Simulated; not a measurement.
# InAg2GdZr2Br2, r2SCAN: a self-consistent calculation at fixed positions

Program: an electronic-structure code (development build), plane waves with its own PAW datasets. The cell is a stack of two films. It was generated, and needn't be a real material.

## Input

Lengths are in Å, energies in eV and positions fractional. Keys for the starting density, mixing and convergence are left out.

```yaml
crystal:
  lattice:
    - [4.222958, 0.002751, 0.000957]
    - [-2.113858, -3.673336, -0.034783]
    - [0.002839, 0.117577, 12.449714]
  atoms:
    - { symbol: In, position: [0.803497, 0.431943, 0.168737] }
    - { symbol: Ag, position: [0.438769, 0.797724, 0.065137] }
    - { symbol: Ag, position: [0.10668, 0.140176, 0.294324] }
    - { symbol: Gd, position: [0.493579, 0.826747, 0.395077], spin: 7.0 }
    - { symbol: Zr, position: [0.193238, 0.25642, 0.784533] }
    - { symbol: Zr, position: [0.532044, 0.923518, 0.638418] }
    - { symbol: Br, position: [0.832983, 0.633806, 0.548126] }
    - { symbol: Br, position: [0.921544, 0.647631, 0.883076] }
kpoints:
  mp_grid: { grid: [5, 5, 2], shift: [0.0, 0.5, 0.0] }
magnetization:
  spin_polarized: true
scf:
  occupations: { method: fermi_dirac }
hamiltonian:
  pseudopotentials: { kind: paw }
  xc: r2scan
basis:
  ecutwfc: 500
```

## Result

- Free energy: -44140.3705 eV per cell, -5517.5463 eV per atom (its zero depends on the PAW datasets)
- Energy extrapolated to zero smearing: -44140.2867 eV per cell
- Valence electrons: 107
- k-points at the start of the run: 26
- Spin: collinear
- Total spin moment of the cell: about 7.8 μB

Electrons near each atom are the smooth valence density's integral over a sphere (radii in Å: In 1.40, Ag 1.40, Gd 1.40, Zr 1.40, Br 1.40). The spheres may overlap, only waves up to 11 Å⁻¹ are summed, and the values aren't ionic charges. The spin moments are the program's own, from other spheres that don't overlap.

| Atom | Electrons | Spin moment, μB |
|---|---|---|
| In 1 | 11.52 | 0.00 |
| Ag 2 | 18.04 | 0.00 |
| Ag 3 | 18.34 | 0.01 |
| Gd 4 | 15.88 | 7.07 |
| Zr 5 | 10.04 | 0.08 |
| Zr 6 | 10.25 | 0.10 |
| Br 7 | 6.39 | 0.00 |
| Br 8 | 6.23 | -0.01 |

Long-wave Fourier components of the smooth valence density, as its integral over the cell times exp(-iG·r), in electrons:

| h k l | d, Å | Re | Im |
|---|---|---|---|
| 0 0 1 | 12.448 | -1.97 | -20.4 |
| 0 0 2 | 6.224 | -10.4 | -1.42 |
| 0 0 3 | 4.149 | 9.07 | -11.3 |
| 0 1 0 | 3.671 | 12.3 | 11.7 |
| 1 -1 0 | 3.663 | -5.52 | 18.2 |
| 1 0 0 | 3.659 | -10.5 | -6.55 |
| 0 1 -1 | 3.540 | -10.0 | 5.66 |
| 1 -1 1 | 3.523 | -1.54 | -2.47 |
| 1 0 -1 | 3.519 | 1.83 | -1.23 |
| 1 -1 -1 | 3.505 | -12.1 | -4.89 |
| 0 1 1 | 3.504 | -10.4 | -3.07 |
| 1 0 1 | 3.502 | 0.84 | -2.94 |
| 0 1 -2 | 3.189 | -8.72 | 22.4 |
| 1 -1 2 | 3.170 | -22.2 | 22.8 |

This state isn't known to be the ground state.
